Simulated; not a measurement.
# Cl8Cu2Rb4, PBE: a self-consistent calculation at fixed positions

Program: an electronic-structure code (development build), plane waves with its own PAW datasets. The cell is a slab in vacuum. It was generated, and needn't be a real material.

## Input

Lengths are in Å, energies in eV and positions fractional. Keys for the starting density, mixing and convergence are left out.

```yaml
crystal:
  lattice:
    - [7.394976, 0.0, 0.0]
    - [-0.324013, -8.707861, 0.0]
    - [0.0, 0.0, 22.70361531]
  atoms:
    - { symbol: Cl, position: [0.001521, 0.22264, 0.41579066] }
    - { symbol: Cl, position: [0.494873, 0.548629, 0.46984733] }
    - { symbol: Cl, position: [0.98751, 0.368439, 0.61593902] }
    - { symbol: Cl, position: [0.498835, 0.027706, 0.55741127] }
    - { symbol: Cl, position: [0.767797, 0.894955, 0.43763732] }
    - { symbol: Cl, position: [0.259671, 0.881754, 0.44989276] }
    - { symbol: Cl, position: [0.227268, 0.704726, 0.59642776] }
    - { symbol: Cl, position: [0.723341, 0.709102, 0.58629596] }
    - { symbol: Cu, position: [0.993859, 0.972636, 0.37438971], spin: 1.0 }
    - { symbol: Cu, position: [0.485439, 0.793034, 0.51843868], spin: 1.0 }
    - { symbol: Rb, position: [0.981871, 0.554166, 0.47484695] }
    - { symbol: Rb, position: [0.494513, 0.197498, 0.4143686] }
    - { symbol: Rb, position: [0.99349, 0.012307, 0.56185653] }
    - { symbol: Rb, position: [0.485516, 0.375164, 0.62561029] }
kpoints:
  mp_grid: { grid: [3, 2, 1], shift: [0.5, 0.5, 0.0] }
magnetization:
  spin_polarized: true
scf:
  occupations: { method: fermi_dirac, width: 0.064 }
hamiltonian:
  pseudopotentials: { kind: paw }
  xc: pbe
efield:
  axis: 3
  dipole_correction: true
basis:
  ecutwfc: 420
```

## Result

- Free energy: -34971.4189 eV per cell, -2497.9585 eV per atom (its zero depends on the PAW datasets)
- Energy extrapolated to zero smearing: -34971.3888 eV per cell
- Valence electrons: 130
- k-points at the start of the run: 3
- Spin: collinear
- Total spin moment of the cell: about 1.9 μB

Electrons near each atom are the smooth valence density's integral over a sphere (radii in Å: Cl 1.28, Cu 1.40, Rb 1.40). The spheres may overlap, only waves up to 11 Å⁻¹ are summed, and the values aren't ionic charges. The spin moments are the program's own, from other spheres that don't overlap.

| Atom | Electrons | Spin moment, μB |
|---|---|---|
| Cl 1 | 6.19 | 0.03 |
| Cl 2 | 6.19 | 0.08 |
| Cl 3 | 6.11 | 0.20 |
| Cl 4 | 6.21 | 0.10 |
| Cl 5 | 6.20 | 0.04 |
| Cl 6 | 6.19 | 0.07 |
| Cl 7 | 6.08 | 0.28 |
| Cl 8 | 6.14 | 0.18 |
| Cu 9 | 18.14 | 0.15 |
| Cu 10 | 18.28 | 0.57 |
| Rb 11 | 7.44 | 0.00 |
| Rb 12 | 7.44 | 0.00 |
| Rb 13 | 7.45 | 0.00 |
| Rb 14 | 7.42 | 0.00 |

Long-wave Fourier components of the smooth valence density, as its integral over the cell times exp(-iG·r), in electrons:

| h k l | d, Å | Re | Im |
|---|---|---|---|
| 0 0 1 | 22.704 | -112 | -2.42 |
| 0 0 2 | 11.352 | 67.0 | 3.62 |
| 0 1 0 | 8.708 | 23.5 | 20.4 |
| 0 1 1 | 8.130 | -21.8 | -40.0 |
| 0 1 -1 | 8.130 | -17.2 | -2.94 |
| 0 0 3 | 7.568 | -17.0 | -2.75 |
| 1 0 0 | 7.390 | 0.50 | -0.55 |
| 1 0 1 | 7.027 | 5.60 | -13.9 |
| 1 0 -1 | 7.027 | 2.68 | 15.2 |
| 0 1 2 | 6.909 | 15.1 | 48.3 |
| 0 1 -2 | 6.909 | 3.49 | -0.93 |
| 1 0 2 | 6.193 | -17.1 | 20.0 |
| 1 0 -2 | 6.193 | -13.2 | -21.7 |
| 1 -1 0 | 5.741 | 11.3 | 12.2 |

This state isn't known to be the ground state.
